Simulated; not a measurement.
# Be2Rh2, PBEsol +U with spin-orbit coupling: a self-consistent calculation at fixed positions

Program: an electronic-structure code (development build), plane waves with its own PAW datasets. The cell is a known structure type with other elements put in, at an estimated volume. It was generated, and needn't be a real material.

## Input

Lengths are in Å, energies in eV and positions fractional. Keys for the starting density, mixing and convergence are left out.

```yaml
crystal:
  lattice:
    - [2.95641525, 0.0, 0.0]
    - [-1.47820812, 2.56033481, 0.0]
    - [0.0, 0.0, 4.79635419]
  atoms:
    - { symbol: Be, position: [0.33333, 0.66667, 0.0] }
    - { symbol: Be, position: [0.66666, 0.33333, 0.5] }
    - { symbol: Rh, position: [0.33333, 0.66667, 0.3781], spin: 1, spin_axis: [0.0, 0.0, 1.0] }
    - { symbol: Rh, position: [0.66666, 0.33333, 0.8781], spin: 1, spin_axis: [0.0, 0.0, 1.0] }
kpoints:
  mp_grid: { grid: [7, 7, 4], shift: [0.0, 0.0, 0.5] }
magnetization:
  noncollinear: true
  spin_orbit: true
scf:
  occupations: { method: fermi_dirac }
hamiltonian:
  pseudopotentials: { kind: paw_fr }
  xc: pbesol
  hubbard:
    projectors: all-electron-ortho-atomic
    sites: [{ species: Rh, l: d, u: 4.47, j: 0.7 }]
basis:
  ecutwfc: 420
```

## Result

- Free energy: -12851.4648 eV per cell, -3212.8662 eV per atom (its zero depends on the PAW datasets)
- Energy extrapolated to zero smearing: -12851.4568 eV per cell
- Valence electrons: 38
- k-points at the start of the run: 18
- Spin: spinor wavefunctions, with every site's spin moment under 0.01 μB

Electrons near each atom are the smooth valence density's integral over a sphere (radii in Å: Be 1.31, Rh 1.40). The spheres may overlap, only waves up to 11 Å⁻¹ are summed, and the values aren't ionic charges.

| Atom | Electrons |
|---|---|
| Be 1 | 6.48 |
| Be 2 | 6.48 |
| Rh 3 | 17.33 |
| Rh 4 | 17.33 |

Eigenvalues of the Hubbard occupation matrices (spin and orbital together):

- Rh 3 4d: 0.92 0.92 0.92 0.92 0.92 0.92 0.94 0.94 0.94 0.94
- Rh 4 4d: 0.92 0.92 0.92 0.92 0.92 0.92 0.94 0.94 0.94 0.94

Long-wave Fourier components of the smooth valence density, as its integral over the cell times exp(-iG·r), in electrons:

| h k l | d, Å | Re | Im |
|---|---|---|---|
| 0 1 0 | 2.560 | -9.77 | 0.00 |
| 1 -1 0 | 2.560 | -9.77 | 0.00 |
| 1 0 0 | 2.560 | -9.77 | 0.00 |
| 0 0 2 | 2.398 | 1.40 | 17.3 |
| 0 1 1 | 2.259 | 9.66 | -9.56 |
| 0 1 -1 | 2.259 | -9.66 | -9.56 |
| 1 -1 1 | 2.259 | 9.66 | -9.56 |
| 1 -1 -1 | 2.259 | -9.66 | -9.56 |
| 1 0 1 | 2.259 | -9.66 | 9.56 |
| 1 0 -1 | 2.259 | 9.66 | 9.56 |
| 0 1 2 | 1.750 | -0.21 | -5.38 |
| 0 1 -2 | 1.750 | -0.21 | 5.38 |
| 1 -1 2 | 1.750 | -0.21 | -5.38 |
| 1 -1 -2 | 1.750 | -0.21 | 5.38 |

This state isn't known to be the ground state.
